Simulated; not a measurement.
# Sn2As4Zn2, PBE: a self-consistent calculation at fixed positions

Program: an electronic-structure code (development build), plane waves with its own PAW datasets. The cell is strained, with displaced atoms. It was generated, and needn't be a real material.

## Input

Lengths are in Å, energies in eV and positions fractional. Keys for the starting density, mixing and convergence are left out.

```yaml
crystal:
  lattice:
    - [-0.01232, 5.830901, 0.022489]
    - [5.747007, -0.01232, 0.02939]
    - [2.837954, 2.886802, -5.722629]
  atoms:
    - { symbol: Sn, position: [0.48521, 0.559072, 0.972836] }
    - { symbol: Sn, position: [0.224946, 0.756069, 0.485303] }
    - { symbol: As, position: [0.386745, 0.355987, 0.743705] }
    - { symbol: As, position: [0.654761, 0.105558, 0.253175] }
    - { symbol: As, position: [0.866808, 0.844514, 0.790864] }
    - { symbol: As, position: [0.111974, 0.641477, 0.220531] }
    - { symbol: Zn, position: [0.029653, 0.031669, 0.979249] }
    - { symbol: Zn, position: [0.778859, 0.229605, 0.512928] }
kpoints:
  mp_grid: { grid: [4, 4, 3], shift: [0.5, 0.0, 0.0] }
magnetization:
  spin_polarized: false
scf:
  occupations: { method: fermi_dirac, width: 0.0313 }
  lower_state_search: "off"
hamiltonian:
  pseudopotentials: { kind: paw }
  xc: pbe
basis:
  ecutwfc: 420
```

## Result

- Free energy: -38110.4969 eV per cell, -4763.8121 eV per atom (its zero depends on the PAW datasets)
- Energy extrapolated to zero smearing: -38110.4969 eV per cell
- Valence electrons: 112
- k-points at the start of the run: 24
- Spin: not polarised

Electrons near each atom are the smooth valence density's integral over a sphere (radii in Å: Sn 1.40, As 1.40, Zn 1.40). The spheres may overlap, only waves up to 11 Å⁻¹ are summed, and the values aren't ionic charges.

| Atom | Electrons |
|---|---|
| Sn 1 | 12.56 |
| Sn 2 | 12.35 |
| As 3 | 14.21 |
| As 4 | 14.05 |
| As 5 | 14.42 |
| As 6 | 14.38 |
| Zn 7 | 11.59 |
| Zn 8 | 11.28 |

Long-wave Fourier components of the smooth valence density, as its integral over the cell times exp(-iG·r), in electrons:

| h k l | d, Å | Re | Im |
|---|---|---|---|
| 0 0 1 | 5.748 | 4.83 | 2.89 |
| 1 0 0 | 5.217 | 4.06 | -0.33 |
| 1 0 1 | 5.184 | 0.25 | -5.43 |
| 0 1 0 | 5.162 | 2.78 | 5.47 |
| 0 1 1 | 5.119 | 1.65 | 2.64 |
| 1 -1 0 | 4.102 | 0.02 | 3.10 |
| 1 1 1 | 4.084 | -0.23 | -4.25 |
| 1 1 0 | 3.350 | 32.4 | 37.7 |
| 1 -1 1 | 3.342 | 38.0 | 46.4 |
| 1 -1 -1 | 3.336 | 30.5 | -42.0 |
| 1 1 2 | 3.309 | 35.7 | -41.6 |
| 1 0 -1 | 3.214 | 0.80 | 1.69 |
| 0 1 -1 | 3.204 | -3.02 | 8.32 |
| 1 0 2 | 3.191 | -0.20 | -4.12 |

This state isn't known to be the ground state.
